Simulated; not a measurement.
# Cs2SbAgCl6, r2SCAN: a self-consistent calculation at fixed positions

Program: an electronic-structure code (development build), plane waves with its own PAW datasets. The cell is strained, with displaced atoms. It was generated, and needn't be a real material.

## Input

Lengths are in Å, energies in eV and positions fractional. Keys for the starting density, mixing and convergence are left out.

```yaml
crystal:
  lattice:
    - [0.038766, 5.467724, 5.660984]
    - [5.489261, 0.173939, 5.525812]
    - [5.54216, 5.38545, 0.12104]
  atoms:
    - { symbol: Cs, position: [0.241246, 0.24733, 0.255734] }
    - { symbol: Cs, position: [0.748687, 0.758562, 0.752974] }
    - { symbol: Sb, position: [0.998418, 0.004504, 0.998971] }
    - { symbol: Ag, position: [0.502174, 0.496323, 0.496834] }
    - { symbol: Cl, position: [0.757909, 0.239498, 0.241557] }
    - { symbol: Cl, position: [0.249322, 0.754376, 0.252803] }
    - { symbol: Cl, position: [0.251704, 0.757973, 0.754841] }
    - { symbol: Cl, position: [0.757024, 0.243368, 0.75908] }
    - { symbol: Cl, position: [0.245173, 0.251041, 0.752113] }
    - { symbol: Cl, position: [0.757894, 0.746378, 0.248698] }
kpoints:
  mp_grid: { grid: [3, 3, 3], shift: [0.0, 0.0, 0.0] }
magnetization:
  spin_polarized: false
scf:
  occupations: { method: fermi_dirac }
  lower_state_search: "off"
hamiltonian:
  pseudopotentials: { kind: paw }
  xc: r2scan
basis:
  ecutwfc: 500
```

## Result

- Free energy: -31991.1121 eV per cell, -3199.1112 eV per atom (its zero depends on the PAW datasets)
- Energy extrapolated to zero smearing: -31991.1121 eV per cell
- Valence electrons: 94
- k-points at the start of the run: 14
- Spin: not polarised

Electrons near each atom are the smooth valence density's integral over a sphere (radii in Å: Cs 1.40, Sb 1.40, Ag 1.40, Cl 1.28). The spheres may overlap, only waves up to 11 Å⁻¹ are summed, and the values aren't ionic charges.

| Atom | Electrons |
|---|---|
| Cs 1 | 6.67 |
| Cs 2 | 6.67 |
| Sb 3 | 12.74 |
| Ag 4 | 17.82 |
| Cl 5 | 6.21 |
| Cl 6 | 6.21 |
| Cl 7 | 6.20 |
| Cl 8 | 6.22 |
| Cl 9 | 6.19 |
| Cl 10 | 6.19 |

Long-wave Fourier components of the smooth valence density, as its integral over the cell times exp(-iG·r), in electrons:

| h k l | d, Å | Re | Im |
|---|---|---|---|
| 1 1 1 | 6.428 | -3.73 | -0.66 |
| 1 0 0 | 6.365 | -3.00 | 0.30 |
| 0 0 1 | 6.238 | -3.58 | -0.28 |
| 0 1 0 | 6.156 | -2.94 | -0.68 |
| 1 1 0 | 5.528 | 27.9 | -0.62 |
| 0 1 1 | 5.496 | 28.0 | 0.51 |
| 1 0 1 | 5.335 | 27.8 | 0.55 |
| 2 1 1 | 3.933 | 24.7 | 0.78 |
| 1 0 -1 | 3.904 | 24.6 | 0.70 |
| 1 2 1 | 3.891 | 24.5 | -0.35 |
| 1 1 2 | 3.861 | 24.5 | 1.05 |
| 1 -1 0 | 3.796 | 24.2 | 0.73 |
| 0 1 -1 | 3.751 | 24.0 | -0.76 |
| 2 2 1 | 3.368 | -2.69 | -0.86 |

This state isn't known to be the ground state.
